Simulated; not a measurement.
# MnAu2Ge2, r2SCAN0: a self-consistent calculation at fixed positions

Program: an electronic-structure code (development build), plane waves with its own PAW datasets. The cell is a known structure type with other elements put in, then strained and with its atoms displaced. It was generated, and needn't be a real material.

## Input

Lengths are in Å, energies in eV and positions fractional. Keys for the starting density, mixing and convergence are left out.

```yaml
crystal:
  lattice:
    - [-0.057341, 4.168218, 0.016145]
    - [4.181391, -0.057341, 0.144841]
    - [1.888342, 2.036079, -4.858402]
  atoms:
    - { symbol: Mn, position: [0.001853, 0.003359, 0.011371], spin: 4.5 }
    - { symbol: Au, position: [0.747738, 0.254583, 0.502573] }
    - { symbol: Au, position: [0.271206, 0.733328, 0.528014] }
    - { symbol: Ge, position: [0.345839, 0.336461, 0.334132] }
    - { symbol: Ge, position: [0.722064, 0.688348, 0.663901] }
kpoints:
  mp_grid: { grid: [5, 5, 4], shift: [0, 0, 0] }
magnetization:
  spin_polarized: true
scf:
  occupations: { method: fermi_dirac, width: 0.0302 }
hamiltonian:
  pseudopotentials: { kind: paw }
  xc: r2scan0
basis:
  ecutwfc: 500
```

## Result

- Free energy: -38820.6855 eV per cell, -7764.1371 eV per atom (its zero depends on the PAW datasets)
- Energy extrapolated to zero smearing: -38820.6855 eV per cell
- Valence electrons: 81
- k-points at the start of the run: 51
- Spin: collinear
- Total spin moment of the cell: about 4.7 μB

Electrons near each atom are the smooth valence density's integral over a sphere (radii in Å: Mn 1.40, Au 1.40, Ge 1.40). The spheres may overlap, only waves up to 11 Å⁻¹ are summed, and the values aren't ionic charges. The spin moments are the program's own, from other spheres that don't overlap.

| Atom | Electrons | Spin moment, μB |
|---|---|---|
| Mn 1 | 13.56 | 4.70 |
| Au 2 | 18.70 | 0.01 |
| Au 3 | 18.75 | 0.01 |
| Ge 4 | 14.01 | 0.00 |
| Ge 5 | 14.30 | 0.00 |

Long-wave Fourier components of the smooth valence density, as its integral over the cell times exp(-iG·r), in electrons:

| h k l | d, Å | Re | Im |
|---|---|---|---|
| 0 0 1 | 4.930 | -30.5 | 2.01 |
| 0 1 0 | 3.943 | -0.11 | 0.45 |
| 1 0 0 | 3.851 | 1.41 | 1.75 |
| 1 0 1 | 3.826 | 2.82 | 1.10 |
| 0 1 1 | 3.750 | -0.68 | -0.20 |
| 1 -1 0 | 2.990 | 6.27 | -0.25 |
| 1 1 1 | 2.908 | 5.33 | -3.66 |
| 0 1 -1 | 2.674 | 30.5 | -0.64 |
| 1 -1 1 | 2.607 | 21.2 | -3.39 |
| 1 0 -1 | 2.592 | 26.2 | -3.27 |
| 1 0 2 | 2.569 | 21.8 | -3.74 |
| 1 1 0 | 2.567 | 18.3 | 2.65 |
| 1 -1 -1 | 2.509 | 18.7 | 2.14 |
| 0 1 2 | 2.498 | 27.9 | -2.86 |

This state isn't known to be the ground state.
